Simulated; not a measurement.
# Cr4V2C4, r2SCAN: a self-consistent calculation at fixed positions

Program: an electronic-structure code (development build), plane waves with its own PAW datasets. The cell is disordered. It was generated, and needn't be a real material.

## Input

Lengths are in Å, energies in eV and positions fractional. Keys for the starting density, mixing and convergence are left out.

```yaml
crystal:
  lattice:
    - [5.403289, 0.664159, -0.160701]
    - [-0.774165, 5.156531, -0.077436]
    - [0.836447, -0.797392, 3.746054]
  atoms:
    - { symbol: Cr, position: [0.106688, 0.523211, 0.974721] }
    - { symbol: Cr, position: [0.592311, 0.545426, 0.098742] }
    - { symbol: Cr, position: [0.147127, 0.053978, 0.539835] }
    - { symbol: Cr, position: [0.379291, 0.891187, 0.94407] }
    - { symbol: V, position: [0.847135, 0.396603, 0.492226] }
    - { symbol: V, position: [0.859345, 0.937828, 0.042929] }
    - { symbol: C, position: [0.31399, 0.283403, 0.158878] }
    - { symbol: C, position: [0.562869, 0.908924, 0.45557] }
    - { symbol: C, position: [0.284486, 0.614259, 0.49597] }
    - { symbol: C, position: [0.484863, 0.233817, 0.519003] }
kpoints:
  mp_grid: { grid: [4, 4, 5], shift: [0.5, 0.0, 0.0] }
magnetization:
  spin_polarized: false
scf:
  occupations: { method: fermi_dirac }
  lower_state_search: "off"
hamiltonian:
  pseudopotentials: { kind: paw }
  xc: r2scan
basis:
  ecutwfc: 500
```

## Result

- Free energy: -20359.5251 eV per cell, -2035.9525 eV per atom (its zero depends on the PAW datasets)
- Energy extrapolated to zero smearing: -20359.3527 eV per cell
- Valence electrons: 98
- k-points at the start of the run: 40
- Spin: not polarised

Electrons near each atom are the smooth valence density's integral over a sphere (radii in Å: Cr 1.40, V 1.40, C 1.06). The spheres may overlap, only waves up to 11 Å⁻¹ are summed, and the values aren't ionic charges.

| Atom | Electrons |
|---|---|
| Cr 1 | 13.99 |
| Cr 2 | 14.09 |
| Cr 3 | 13.95 |
| Cr 4 | 14.22 |
| V 5 | 12.49 |
| V 6 | 12.37 |
| C 7 | 3.86 |
| C 8 | 3.85 |
| C 9 | 3.70 |
| C 10 | 3.75 |

Long-wave Fourier components of the smooth valence density, as its integral over the cell times exp(-iG·r), in electrons:

| h k l | d, Å | Re | Im |
|---|---|---|---|
| 1 0 0 | 5.377 | 2.90 | -6.65 |
| 0 1 0 | 5.053 | -1.46 | 3.76 |
| 0 0 1 | 3.752 | 12.0 | -4.02 |
| 1 1 0 | 3.707 | 1.34 | -16.1 |
| 1 -1 0 | 3.658 | -1.61 | -1.40 |
| 0 1 -1 | 3.445 | -4.59 | 13.0 |
| 1 0 1 | 3.332 | 2.47 | 3.83 |
| 1 -1 1 | 3.097 | 2.16 | 0.26 |
| 1 0 -1 | 2.872 | -14.6 | -4.61 |
| 1 1 -1 | 2.738 | -5.86 | 16.2 |
| 0 1 1 | 2.710 | -5.03 | 23.5 |
| 2 0 0 | 2.688 | -0.47 | -0.23 |
| 1 1 1 | 2.547 | -0.91 | 10.0 |
| 0 2 0 | 2.526 | 27.4 | 8.37 |

This state isn't known to be the ground state.
